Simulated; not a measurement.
# Te2Ta2Ge2O10, a composed functional: a self-consistent calculation at fixed positions

Program: an electronic-structure code (development build), plane waves with its own PAW datasets. The cell is a known structure type with other elements put in, at an estimated volume. It was generated, and needn't be a real material.

## Input

Lengths are in Å, energies in eV and positions fractional. Keys for the starting density, mixing and convergence are left out.

```yaml
crystal:
  lattice:
    - [4.117279, 4.411514, 0.0]
    - [4.117279, -4.411514, 0.0]
    - [4.014267, 0.0, -7.082222]
  atoms:
    - { symbol: Te, position: [0.3128, 0.6872, 0.25] }
    - { symbol: Te, position: [0.6872, 0.3128, 0.75] }
    - { symbol: Ta, position: [0.0, 0.0, 0.0] }
    - { symbol: Ta, position: [0.0, 0.0, 0.5] }
    - { symbol: Ge, position: [0.36046, 0.63954, 0.75] }
    - { symbol: Ge, position: [0.63954, 0.36046, 0.25] }
    - { symbol: O, position: [0.0673, 0.9327, 0.25] }
    - { symbol: O, position: [0.9327, 0.0673, 0.75] }
    - { symbol: O, position: [0.6976, 0.7006, 0.1495] }
    - { symbol: O, position: [0.2994, 0.3024, 0.3505] }
    - { symbol: O, position: [0.3024, 0.2994, 0.8505] }
    - { symbol: O, position: [0.7006, 0.6976, 0.6495] }
    - { symbol: O, position: [0.2377, 0.7639, 0.94] }
    - { symbol: O, position: [0.2361, 0.7623, 0.56] }
    - { symbol: O, position: [0.7623, 0.2361, 0.06] }
    - { symbol: O, position: [0.7639, 0.2377, 0.44] }
kpoints:
  mp_grid: { grid: [3, 3, 3], shift: [0.0, 0.0, 0.0] }
magnetization:
  spin_polarized: false
scf:
  occupations: { method: fermi_dirac }
  lower_state_search: "off"
hamiltonian:
  pseudopotentials: { kind: paw }
  xc: { exchange: b88, correlation: lyp }
basis:
  ecutwfc: 420
```

## Result

- Free energy: -48207.5421 eV per cell, -3012.9714 eV per atom (its zero depends on the PAW datasets)
- Energy extrapolated to zero smearing: -48207.3803 eV per cell
- Valence electrons: 146
- k-points at the start of the run: 10
- Spin: not polarised

Electrons near each atom are the smooth valence density's integral over a sphere (radii in Å: Te 1.40, Ta 1.40, Ge 1.40, O 0.95). The spheres may overlap, only waves up to 11 Å⁻¹ are summed, and the values aren't ionic charges.

| Atom | Electrons |
|---|---|
| Te 1 | 14.01 |
| Te 2 | 14.01 |
| Ta 3 | 11.06 |
| Ta 4 | 11.06 |
| Ge 5 | 13.69 |
| Ge 6 | 13.69 |
| O 7 | 5.70 |
| O 8 | 5.70 |
| O 9 | 5.70 |
| O 10 | 5.70 |
| O 11 | 5.70 |
| O 12 | 5.70 |
| O 13 | 5.63 |
| O 14 | 5.63 |
| O 15 | 5.63 |
| O 16 | 5.63 |

Long-wave Fourier components of the smooth valence density, as its integral over the cell times exp(-iG·r), in electrons:

| h k l | d, Å | Re | Im |
|---|---|---|---|
| 0 1 0 | 5.561 | -0.35 | 0.00 |
| 1 0 0 | 5.561 | -0.35 | 0.00 |
| 0 1 1 | 5.519 | 2.45 | 0.00 |
| 1 0 1 | 5.519 | -2.45 | 0.00 |
| 1 -1 0 | 4.412 | 3.75 | 0.00 |
| 1 -1 1 | 3.744 | -11.2 | 0.00 |
| 1 -1 -1 | 3.744 | 11.2 | 0.00 |
| 0 1 -1 | 3.734 | -0.47 | 0.00 |
| 1 0 -1 | 3.734 | 0.47 | 0.00 |
| 0 1 2 | 3.696 | 49.2 | 0.00 |
| 1 0 2 | 3.696 | 49.2 | 0.00 |
| 1 1 0 | 3.582 | 70.5 | 0.00 |
| 0 0 2 | 3.541 | -27.9 | 0.00 |
| 1 1 2 | 3.537 | -28.2 | 0.00 |

This state isn't known to be the ground state.
